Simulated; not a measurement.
# CH3, a composed functional: a self-consistent calculation at fixed positions

Program: an electronic-structure code (development build), plane waves with its own PAW datasets. The system is an isolated atom, molecule or cluster in a periodic box.

## Input

Lengths are in Å, energies in eV and positions fractional. Keys for the starting density, mixing and convergence are left out.

```yaml
crystal:
  lattice:
    - [9.219504, 0.0, 0.0]
    - [0.0, 9.980551, 0.0]
    - [0.0, 0.0, 9.382759]
  atoms:
    - { symbol: C, position: [0.495637605, 0.508834205, 0.490147637], spin: 1.0 }
    - { symbol: H, position: [0.551104574, 0.429143046, 0.545192599] }
    - { symbol: H, position: [0.569834293, 0.570856954, 0.436443764] }
    - { symbol: H, position: [0.430165707, 0.564882909, 0.563556236] }
kpoints:
  mp_grid: { grid: [1, 1, 1], shift: [0, 0, 0] }
magnetization:
  spin_polarized: true
scf:
  occupations: { method: gaussian, width: 0.0177 }
hamiltonian:
  pseudopotentials: { kind: paw }
  xc:
    exchange: pbe
    correlation: pbe
    exx: { coeff: 0.239, omega: 0.118 }
basis:
  ecutwfc: 420
```

## Result

- Free energy: -297.2613 eV per cell, -74.3153 eV per atom (its zero depends on the PAW datasets)
- Valence electrons: 7
- k-points at the start of the run: 1
- Spin: collinear
- Total spin moment of the cell: about 1.0 μB

Electrons near each atom are the smooth valence density's integral over a sphere (radii in Å: C 1.06, H 0.66). The spheres may overlap, only waves up to 11 Å⁻¹ are summed, and the values aren't ionic charges. The spin moments are the program's own, from other spheres that don't overlap.

| Atom | Electrons | Spin moment, μB |
|---|---|---|
| C 1 | 4.26 | 0.16 |
| H 2 | 0.89 | 0.00 |
| H 3 | 0.92 | 0.00 |
| H 4 | 0.89 | 0.00 |

Long-wave Fourier components of the smooth valence density, as its integral over the cell times exp(-iG·r), in electrons:

| h k l | d, Å | Re | Im |
|---|---|---|---|
| 0 1 0 | 9.981 | -6.42 | 0.56 |
| 0 0 1 | 9.383 | -6.45 | -0.01 |
| 1 0 0 | 9.220 | -6.41 | 0.15 |
| 0 1 1 | 6.836 | 6.05 | -0.48 |
| 0 1 -1 | 6.836 | 5.81 | -0.52 |
| 1 1 0 | 6.772 | 5.99 | -0.62 |
| 1 -1 0 | 6.772 | 5.79 | 0.37 |
| 1 0 1 | 6.576 | 6.10 | -0.13 |
| 1 0 -1 | 6.576 | 5.73 | -0.16 |
| 1 1 1 | 5.491 | -5.81 | 0.66 |
| 1 1 -1 | 5.491 | -5.27 | 0.45 |
| 1 -1 1 | 5.491 | -5.40 | -0.47 |
| 1 -1 -1 | 5.491 | -5.29 | -0.17 |
| 0 2 0 | 4.990 | 4.96 | -0.95 |

This state isn't known to be the ground state.
